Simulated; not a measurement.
# Be4Pd3Au, PBE: a self-consistent calculation at fixed positions

Program: an electronic-structure code (development build), plane waves with its own PAW datasets. The cell is a crystal's, with a point defect. It was generated, and needn't be a real material.

## Input

Lengths are in Å, energies in eV and positions fractional. Keys for the starting density, mixing and convergence are left out.

```yaml
crystal:
  lattice:
    - [5.640902, -0.008746, 0.030838]
    - [-0.008746, 5.58443, 0.047933]
    - [0.015419, 0.023966, 2.818315]
  atoms:
    - { symbol: Be, position: [0.998503, 0.999256, 0.003789] }
    - { symbol: Be, position: [0.989451, 0.500282, 0.99935] }
    - { symbol: Be, position: [0.490865, 0.997162, 0.992815] }
    - { symbol: Be, position: [0.50695, 0.508988, 0.985691] }
    - { symbol: Pd, position: [0.257224, 0.244019, 0.487402] }
    - { symbol: Pd, position: [0.260621, 0.749918, 0.503319] }
    - { symbol: Pd, position: [0.748591, 0.25212, 0.494615] }
    - { symbol: Au, position: [0.752942, 0.743563, 0.502792] }
kpoints:
  mp_grid: { grid: [3, 3, 6], shift: [0.0, 0.5, 0.0] }
magnetization:
  spin_polarized: false
scf:
  occupations: { method: fermi_dirac }
  lower_state_search: "off"
hamiltonian:
  pseudopotentials: { kind: paw }
  xc: pbe
basis:
  ecutwfc: 420
```

## Result

- Free energy: -34442.2166 eV per cell, -4305.2771 eV per atom (its zero depends on the PAW datasets)
- Energy extrapolated to zero smearing: -34442.1686 eV per cell
- Valence electrons: 81
- k-points at the start of the run: 28
- Spin: not polarised

Electrons near each atom are the smooth valence density's integral over a sphere (radii in Å: Be 1.31, Pd 1.40, Au 1.40). The spheres may overlap, only waves up to 11 Å⁻¹ are summed, and the values aren't ionic charges.

| Atom | Electrons |
|---|---|
| Be 1 | 2.21 |
| Be 2 | 2.26 |
| Be 3 | 2.31 |
| Be 4 | 2.35 |
| Pd 5 | 17.59 |
| Pd 6 | 17.64 |
| Pd 7 | 17.63 |
| Au 8 | 18.29 |

Long-wave Fourier components of the smooth valence density, as its integral over the cell times exp(-iG·r), in electrons:

| h k l | d, Å | Re | Im |
|---|---|---|---|
| 1 0 0 | 5.641 | -1.61 | 0.70 |
| 0 1 0 | 5.584 | -0.29 | 0.67 |
| 1 -1 0 | 3.975 | 0.27 | -1.47 |
| 1 1 0 | 3.962 | -0.33 | -1.44 |
| 2 0 0 | 2.820 | -42.1 | 2.82 |
| 0 0 1 | 2.818 | -42.2 | -0.76 |
| 0 2 0 | 2.792 | -41.9 | -1.48 |
| 0 1 1 | 2.533 | -1.36 | 0.05 |
| 1 0 1 | 2.532 | 0.59 | 0.06 |
| 2 -1 0 | 2.521 | 1.13 | -0.16 |
| 2 1 0 | 2.514 | -0.80 | 0.27 |
| 1 0 -1 | 2.510 | 1.41 | 0.13 |
| 1 -2 0 | 2.505 | 1.23 | 0.09 |
| 1 2 0 | 2.499 | 0.77 | 0.18 |

This state isn't known to be the ground state.
